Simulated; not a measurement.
# Tm2H2Ge2Co2, r2SCAN +U: a self-consistent calculation at fixed positions

Program: an electronic-structure code (development build), plane waves with its own PAW datasets. The cell is a known structure type with other elements put in, at an estimated volume. It was generated, and needn't be a real material.

## Input

Lengths are in Å, energies in eV and positions fractional. Keys for the starting density, mixing and convergence are left out.

```yaml
crystal:
  lattice:
    - [3.85903925, 0.0, 0.0]
    - [0.0, 3.85903925, 0.0]
    - [0.0, 0.0, 7.38853109]
  atoms:
    - { symbol: Tm, position: [0.25, 0.25, 0.6709] }
    - { symbol: Tm, position: [0.75, 0.75, 0.3291] }
    - { symbol: H, position: [0.25, 0.75, 0.5] }
    - { symbol: H, position: [0.75, 0.25, 0.5] }
    - { symbol: Ge, position: [0.25, 0.25, 0.1643] }
    - { symbol: Ge, position: [0.75, 0.75, 0.8357] }
    - { symbol: Co, position: [0.75, 0.25, 0.0] }
    - { symbol: Co, position: [0.25, 0.75, 0.0] }
kpoints:
  mp_grid: { grid: [5, 5, 3], shift: [0.0, 0.0, 0.5] }
magnetization:
  spin_polarized: true
scf:
  occupations: { method: gaussian, width: 0.1837 }
hamiltonian:
  pseudopotentials: { kind: paw }
  xc: r2scan
  hubbard:
    projectors: all-electron-ortho-atomic
    sites:
      - { species: Co, l: d, u_eff: 1.78 }
      - { species: Tm, l: f, u_eff: 2.95 }
basis:
  ecutwfc: 500
```

## Result

- Free energy: -44748.3832 eV per cell, -5593.5479 eV per atom (its zero depends on the PAW datasets)
- Energy extrapolated to zero smearing: -44748.3441 eV per cell
- Valence electrons: 110
- k-points at the start of the run: 38 (the crystal's symmetry wasn't imposed)
- Spin: collinear
- Total spin moment of the cell: about 3.6 μB

Electrons near each atom are the smooth valence density's integral over a sphere (radii in Å: Tm 1.40, H 0.66, Ge 1.40, Co 1.39). The spheres may overlap, only waves up to 11 Å⁻¹ are summed, and the values aren't ionic charges. The spin moments are the program's own, from other spheres that don't overlap.

| Atom | Electrons | Spin moment, μB |
|---|---|---|
| Tm 1 | 20.77 | 1.81 |
| Tm 2 | 20.77 | 1.81 |
| H 3 | 0.68 | -0.01 |
| H 4 | 0.68 | 0.01 |
| Ge 5 | 13.56 | 0.00 |
| Ge 6 | 13.56 | 0.00 |
| Co 7 | 17.16 | -1.39 |
| Co 8 | 17.16 | 1.37 |

Long-wave Fourier components of the smooth valence density, as its integral over the cell times exp(-iG·r), in electrons:

| h k l | d, Å | Re | Im |
|---|---|---|---|
| 0 0 1 | 7.388 | 23.5 | 0.00 |
| 0 1 1 | 3.421 | 11.6 | 0.00 |
| 0 1 -1 | 3.421 | -11.6 | 0.01 |
| 1 0 1 | 3.421 | 11.6 | 0.00 |
| 1 0 -1 | 3.421 | -11.6 | -0.01 |
| 1 1 0 | 2.729 | -22.4 | 0.00 |
| 1 -1 0 | 2.729 | 22.4 | 0.00 |
| 0 1 2 | 2.669 | -40.2 | 0.00 |
| 0 1 -2 | 2.669 | 40.2 | 0.00 |
| 1 0 2 | 2.669 | -40.2 | 0.00 |
| 1 0 -2 | 2.669 | 40.2 | 0.00 |
| 1 1 1 | 2.560 | 26.2 | 0.00 |
| 1 1 -1 | 2.560 | 26.2 | 0.00 |
| 1 -1 1 | 2.560 | -26.2 | 0.00 |

This state isn't known to be the ground state. An open f shell has many self-consistent states, and a run often ends in a higher one.
